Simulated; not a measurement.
# Eu3Ga4Ni4, a composed functional: a self-consistent calculation at fixed positions

Program: an electronic-structure code (development build), plane waves with its own PAW datasets. The cell matches entry 1524287 of the Crystallography Open Database, at 1.018 times its volume per atom.

## Input

Lengths are in Å, energies in eV and positions fractional. Keys for the starting density, mixing and convergence are left out.

```yaml
crystal:
  lattice:
    - [-3.77492, 3.77492, 3.77492]
    - [3.77492, -3.77492, 3.77492]
    - [3.77492, 3.77492, -3.77492]
  atoms:
    - { symbol: Eu, position: [0.0, 0.5, 0.5] }
    - { symbol: Eu, position: [0.5, 0.0, 0.5] }
    - { symbol: Eu, position: [0.5, 0.5, 0.0] }
    - { symbol: Ga, position: [0.58, 0.58, 0.58] }
    - { symbol: Ga, position: [0.42, 0.0, 0.0] }
    - { symbol: Ga, position: [0.0, 0.0, 0.42] }
    - { symbol: Ga, position: [0.0, 0.42, 0.0] }
    - { symbol: Ni, position: [0.24, 0.24, 0.24] }
    - { symbol: Ni, position: [0.76, 0.0, 0.0] }
    - { symbol: Ni, position: [0.0, 0.0, 0.76] }
    - { symbol: Ni, position: [0.0, 0.76, 0.0] }
kpoints:
  mp_grid: { grid: [4, 4, 4], shift: [0.0, 0.0, 0.0] }
magnetization:
  spin_polarized: false
scf:
  occupations: { method: fermi_dirac }
  lower_state_search: standard
hamiltonian:
  pseudopotentials: { kind: paw }
  xc: { exchange: r2scan, correlation: pbesol }
basis:
  ecutwfc: 500
```

## Result

- Free energy: -64937.5551 eV per cell, -5903.4141 eV per atom (its zero depends on the PAW datasets)
- Energy extrapolated to zero smearing: -64937.3137 eV per cell
- Valence electrons: 175
- k-points at the start of the run: 36 (the crystal's symmetry wasn't imposed)
- Spin: not polarised

Electrons near each atom are the smooth valence density's integral over a sphere (radii in Å: Eu 1.40, Ga 1.40, Ni 1.38). The spheres may overlap, only waves up to 11 Å⁻¹ are summed, and the values aren't ionic charges.

| Atom | Electrons |
|---|---|
| Eu 1 | 14.76 |
| Eu 2 | 14.76 |
| Eu 3 | 14.76 |
| Ga 4 | 12.20 |
| Ga 5 | 12.20 |
| Ga 6 | 12.20 |
| Ga 7 | 12.20 |
| Ni 8 | 17.76 |
| Ni 9 | 17.76 |
| Ni 10 | 17.76 |
| Ni 11 | 17.76 |

Long-wave Fourier components of the smooth valence density, as its integral over the cell times exp(-iG·r), in electrons:

| h k l | d, Å | Re | Im |
|---|---|---|---|
| 0 0 1 | 5.338 | 24.0 | 0.00 |
| 0 1 0 | 5.338 | 24.0 | 0.00 |
| 0 1 -1 | 5.338 | 24.0 | 0.00 |
| 1 0 0 | 5.338 | 24.0 | 0.00 |
| 1 0 -1 | 5.338 | 24.0 | 0.00 |
| 1 -1 0 | 5.338 | 24.0 | 0.00 |
| 1 -1 -1 | 3.775 | 2.13 | 0.00 |
| 1 1 -1 | 3.775 | 2.13 | 0.00 |
| 1 -1 1 | 3.775 | 2.13 | 0.00 |
| 1 0 -2 | 3.082 | -10.1 | 9.27 |
| 1 -2 0 | 3.082 | -10.1 | 9.28 |
| 1 -2 1 | 3.082 | -10.1 | 9.28 |
| 2 0 -1 | 3.082 | -10.1 | -9.27 |
| 2 -1 0 | 3.082 | -10.1 | -9.28 |

This state isn't known to be the ground state.
